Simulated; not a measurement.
# Ti2Te2, a composed functional: a self-consistent calculation at fixed positions

Program: an electronic-structure code (development build), plane waves with its own PAW datasets. The cell is a known structure type with other elements put in, at an estimated volume. It was generated, and needn't be a real material.

## Input

Lengths are in Å, energies in eV and positions fractional. Keys for the starting density, mixing and convergence are left out.

```yaml
crystal:
  lattice:
    - [3.889283, 0.0, 0.0]
    - [-1.944641, 3.368221, 0.0]
    - [0.0, 0.0, 5.783773]
  atoms:
    - { symbol: Ti, position: [0.0, 0.0, 0.0], spin: 1.0 }
    - { symbol: Ti, position: [0.0, 0.0, 0.5], spin: -1.0 }
    - { symbol: Te, position: [0.33333, 0.66667, 0.25] }
    - { symbol: Te, position: [0.66666, 0.33333, 0.75] }
kpoints:
  mp_grid: { grid: [5, 5, 3], shift: [0, 0, 0] }
magnetization:
  spin_polarized: true
scf:
  occupations: { method: gaussian, width: 0.0208 }
hamiltonian:
  pseudopotentials: { kind: paw }
  xc: { preset: r2scan0, exx: 0.184 }
basis:
  ecutwfc: 500
```

## Result

- Free energy: -18998.4277 eV per cell, -4749.6069 eV per atom (its zero depends on the PAW datasets)
- Energy extrapolated to zero smearing: -18998.4277 eV per cell
- Valence electrons: 56
- k-points at the start of the run: 12
- Spin: collinear
- Total spin moment of the cell: about 0.0 μB

Electrons near each atom are the smooth valence density's integral over a sphere (radii in Å: Ti 1.40, Te 1.40). The spheres may overlap, only waves up to 11 Å⁻¹ are summed, and the values aren't ionic charges. The spin moments are the program's own, from other spheres that don't overlap.

| Atom | Electrons | Spin moment, μB |
|---|---|---|
| Ti 1 | 11.24 | 1.20 |
| Ti 2 | 11.24 | -1.22 |
| Te 3 | 14.56 | 0.00 |
| Te 4 | 14.56 | 0.00 |

Long-wave Fourier components of the smooth valence density, as its integral over the cell times exp(-iG·r), in electrons:

| h k l | d, Å | Re | Im |
|---|---|---|---|
| 0 1 0 | 3.368 | 5.70 | 0.00 |
| 1 0 0 | 3.368 | 5.72 | 0.00 |
| 1 -1 0 | 3.368 | 5.72 | 0.00 |
| 0 1 1 | 2.911 | 16.0 | 0.00 |
| 0 1 -1 | 2.911 | -16.0 | 0.00 |
| 1 0 1 | 2.911 | -15.9 | 0.00 |
| 1 0 -1 | 2.911 | 15.9 | 0.00 |
| 1 -1 1 | 2.911 | 15.9 | 0.00 |
| 1 -1 -1 | 2.911 | -15.9 | 0.00 |
| 0 0 2 | 2.892 | -4.12 | 0.00 |
| 0 1 2 | 2.194 | 17.5 | 0.00 |
| 0 1 -2 | 2.194 | 17.5 | 0.00 |
| 1 0 2 | 2.194 | 17.5 | 0.00 |
| 1 0 -2 | 2.194 | 17.5 | 0.00 |

This state isn't known to be the ground state.
